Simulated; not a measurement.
# SiCo2Fe, PBE: a self-consistent calculation at fixed positions

Program: an electronic-structure code (development build), plane waves with its own PAW datasets. The cell is a slab in vacuum. It was generated, and needn't be a real material.

## Input

Lengths are in Å, energies in eV and positions fractional. Keys for the starting density, mixing and convergence are left out.

```yaml
crystal:
  lattice:
    - [4.015435, 0.0, 0.0]
    - [2.031246, 3.485132, 0.0]
    - [0.0, 0.0, 12.891957]
  atoms:
    - { symbol: Si, position: [0.709882, 0.72967, 0.151106] }
    - { symbol: Co, position: [0.377044, 0.375779, 0.086512] }
    - { symbol: Co, position: [0.048663, 0.044913, 0.210402] }
    - { symbol: Fe, position: [0.051118, 0.047392, 0.028892] }
kpoints:
  mp_grid: { grid: [5, 5, 1], shift: [0.5, 0.5, 0.0] }
magnetization:
  spin_polarized: false
scf:
  occupations: { method: fermi_dirac }
  lower_state_search: "off"
hamiltonian:
  pseudopotentials: { kind: paw }
  xc: pbe
basis:
  ecutwfc: 420
```

## Result

- Free energy: -15364.3452 eV per cell, -3841.0863 eV per atom (its zero depends on the PAW datasets)
- Energy extrapolated to zero smearing: -15364.1417 eV per cell
- Valence electrons: 54
- k-points at the start of the run: 13
- Spin: not polarised

Electrons near each atom are the smooth valence density's integral over a sphere (radii in Å: Si 1.40, Co 1.39, Fe 1.40). The spheres may overlap, only waves up to 11 Å⁻¹ are summed, and the values aren't ionic charges.

| Atom | Electrons |
|---|---|
| Si 1 | 3.44 |
| Co 2 | 16.71 |
| Co 3 | 16.47 |
| Fe 4 | 15.44 |

Long-wave Fourier components of the smooth valence density, as its integral over the cell times exp(-iG·r), in electrons:

| h k l | d, Å | Re | Im |
|---|---|---|---|
| 0 0 1 | 12.892 | 36.0 | -30.7 |
| 0 0 2 | 6.446 | 6.25 | -29.7 |
| 0 0 3 | 4.297 | -1.44 | -11.5 |
| 1 1 0 | 3.490 | 19.9 | -1.57 |
| 0 1 0 | 3.485 | 14.8 | -15.3 |
| 1 0 0 | 3.469 | 14.3 | -15.9 |
| 1 1 1 | 3.368 | 9.92 | -9.18 |
| 1 1 -1 | 3.368 | 13.8 | 13.9 |
| 0 1 1 | 3.364 | -1.60 | -21.0 |
| 0 1 -1 | 3.364 | 14.3 | -2.18 |
| 1 0 1 | 3.350 | -2.23 | -21.0 |
| 1 0 -1 | 3.350 | 14.3 | -2.77 |
| 0 0 4 | 3.223 | 7.51 | -6.89 |
| 1 1 2 | 3.069 | 4.93 | -1.84 |

This state isn't known to be the ground state.
